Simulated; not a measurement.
# MgB2, r2SCAN: a self-consistent calculation at fixed positions

Program: an electronic-structure code (development build), plane waves with its own PAW datasets. The cell matches entry 1526507 of the Crystallography Open Database, at 1.012 times its volume per atom.

## Input

Lengths are in Å, energies in eV and positions fractional. Keys for the starting density, mixing and convergence are left out.

```yaml
crystal:
  lattice:
    - [1.547257, 2.679927, 0.0]
    - [-1.547257, 2.679927, 0.0]
    - [0.0, 0.0, 3.528536]
  atoms:
    - { symbol: Mg, position: [0.0, 0.0, 0.0] }
    - { symbol: B, position: [0.3333, 0.3334, 0.5] }
    - { symbol: B, position: [0.6666, 0.6667, 0.5] }
kpoints:
  mp_grid: { grid: [7, 7, 5], shift: [0.0, 0.0, 0.0] }
magnetization:
  spin_polarized: false
scf:
  occupations: { method: fermi_dirac, width: 0.1181 }
  lower_state_search: "off"
hamiltonian:
  pseudopotentials: { kind: paw }
  xc: r2scan
basis:
  ecutwfc: 500
```

## Result

- Free energy: -2240.0969 eV per cell, -746.6990 eV per atom (its zero depends on the PAW datasets)
- Energy extrapolated to zero smearing: -2240.0834 eV per cell
- Valence electrons: 16
- k-points at the start of the run: 48
- Spin: not polarised

Electrons near each atom are the smooth valence density's integral over a sphere (radii in Å: Mg 1.40, B 1.15). The spheres may overlap, only waves up to 11 Å⁻¹ are summed, and the values aren't ionic charges.

| Atom | Electrons |
|---|---|
| Mg 1 | 9.28 |
| B 2 | 3.18 |
| B 3 | 3.18 |

Long-wave Fourier components of the smooth valence density, as its integral over the cell times exp(-iG·r), in electrons:

| h k l | d, Å | Re | Im |
|---|---|---|---|
| 0 0 1 | 3.529 | 4.01 | 0.00 |
| 0 1 0 | 2.680 | 5.56 | 0.00 |
| 1 0 0 | 2.680 | 5.56 | 0.00 |
| 1 1 0 | 2.680 | 5.56 | 0.00 |
| 0 1 1 | 2.134 | 6.63 | 0.00 |
| 0 1 -1 | 2.134 | 6.63 | 0.00 |
| 1 0 1 | 2.134 | 6.63 | 0.00 |
| 1 0 -1 | 2.134 | 6.63 | 0.00 |
| 1 1 1 | 2.134 | 6.63 | 0.00 |
| 1 1 -1 | 2.134 | 6.63 | 0.00 |
| 0 0 2 | 1.764 | 5.85 | 0.00 |
| 1 -1 0 | 1.547 | 4.75 | 0.00 |
| 1 2 0 | 1.547 | 4.75 | 0.00 |
| 2 1 0 | 1.547 | 4.75 | 0.00 |

This state isn't known to be the ground state.
